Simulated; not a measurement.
# SnB2O6Cd, a composed functional: a self-consistent calculation at fixed positions

Program: an electronic-structure code (development build), plane waves with its own PAW datasets. The cell is a known structure type with other elements put in, then strained and with its atoms displaced. It was generated, and needn't be a real material.

## Input

Lengths are in Å, energies in eV and positions fractional. Keys for the starting density, mixing and convergence are left out.

```yaml
crystal:
  lattice:
    - [2.355387, 4.094044, -0.025771]
    - [-2.312214, 4.069118, -0.028387]
    - [-2.323839, 1.315001, 4.875503]
  atoms:
    - { symbol: Sn, position: [0.499018, 0.997285, 0.498939] }
    - { symbol: B, position: [0.267499, 0.458267, 0.814279] }
    - { symbol: B, position: [0.727873, 0.540447, 0.190524] }
    - { symbol: O, position: [0.527001, 0.236105, 0.737614] }
    - { symbol: O, position: [0.230412, 0.781143, 0.736781] }
    - { symbol: O, position: [0.974853, 0.495982, 0.735079] }
    - { symbol: O, position: [0.478825, 0.76, 0.266123] }
    - { symbol: O, position: [0.759445, 0.212448, 0.264186] }
    - { symbol: O, position: [0.025258, 0.497144, 0.263732] }
    - { symbol: Cd, position: [0.00438, 0.00276, 0.002806] }
kpoints:
  mp_grid: { grid: [5, 5, 4], shift: [0.0, 0.0, 0.5] }
magnetization:
  spin_polarized: false
scf:
  occupations: { method: fermi_dirac }
  lower_state_search: "off"
hamiltonian:
  pseudopotentials: { kind: paw }
  xc: { exchange: { pbe: 0.33, rpw86: 0.67 }, correlation: pbesol }
basis:
  ecutwfc: 420
```

## Result

- Free energy: -18113.8124 eV per cell, -1811.3812 eV per atom (its zero depends on the PAW datasets)
- Energy extrapolated to zero smearing: -18113.8124 eV per cell
- Valence electrons: 76
- k-points at the start of the run: 50
- Spin: not polarised

Electrons near each atom are the smooth valence density's integral over a sphere (radii in Å: Sn 1.40, B 1.15, O 0.95, Cd 1.40). The spheres may overlap, only waves up to 11 Å⁻¹ are summed, and the values aren't ionic charges.

| Atom | Electrons |
|---|---|
| Sn 1 | 12.50 |
| B 2 | 5.90 |
| B 3 | 5.87 |
| O 4 | 5.95 |
| O 5 | 5.99 |
| O 6 | 5.97 |
| O 7 | 6.01 |
| O 8 | 5.97 |
| O 9 | 5.96 |
| Cd 10 | 19.25 |

Long-wave Fourier components of the smooth valence density, as its integral over the cell times exp(-iG·r), in electrons:

| h k l | d, Å | Re | Im |
|---|---|---|---|
| 0 0 1 | 4.886 | 4.61 | -0.36 |
| 1 1 0 | 3.945 | 6.37 | -0.60 |
| 1 0 0 | 3.916 | 6.50 | -0.28 |
| 0 1 1 | 3.881 | 6.44 | -0.90 |
| 1 0 -1 | 3.567 | 14.3 | -0.60 |
| 1 1 1 | 3.545 | 14.0 | -0.41 |
| 0 1 0 | 3.545 | 14.0 | -0.28 |
| 1 1 -1 | 2.745 | 28.0 | -0.22 |
| 1 0 1 | 2.716 | 27.5 | -0.22 |
| 0 1 2 | 2.702 | 27.4 | -0.24 |
| 0 0 2 | 2.443 | -6.03 | -0.11 |
| 1 0 -2 | 2.385 | 4.13 | 0.22 |
| 0 1 -1 | 2.380 | 4.25 | -0.08 |
| 1 1 2 | 2.366 | 4.24 | -1.28 |

This state isn't known to be the ground state.
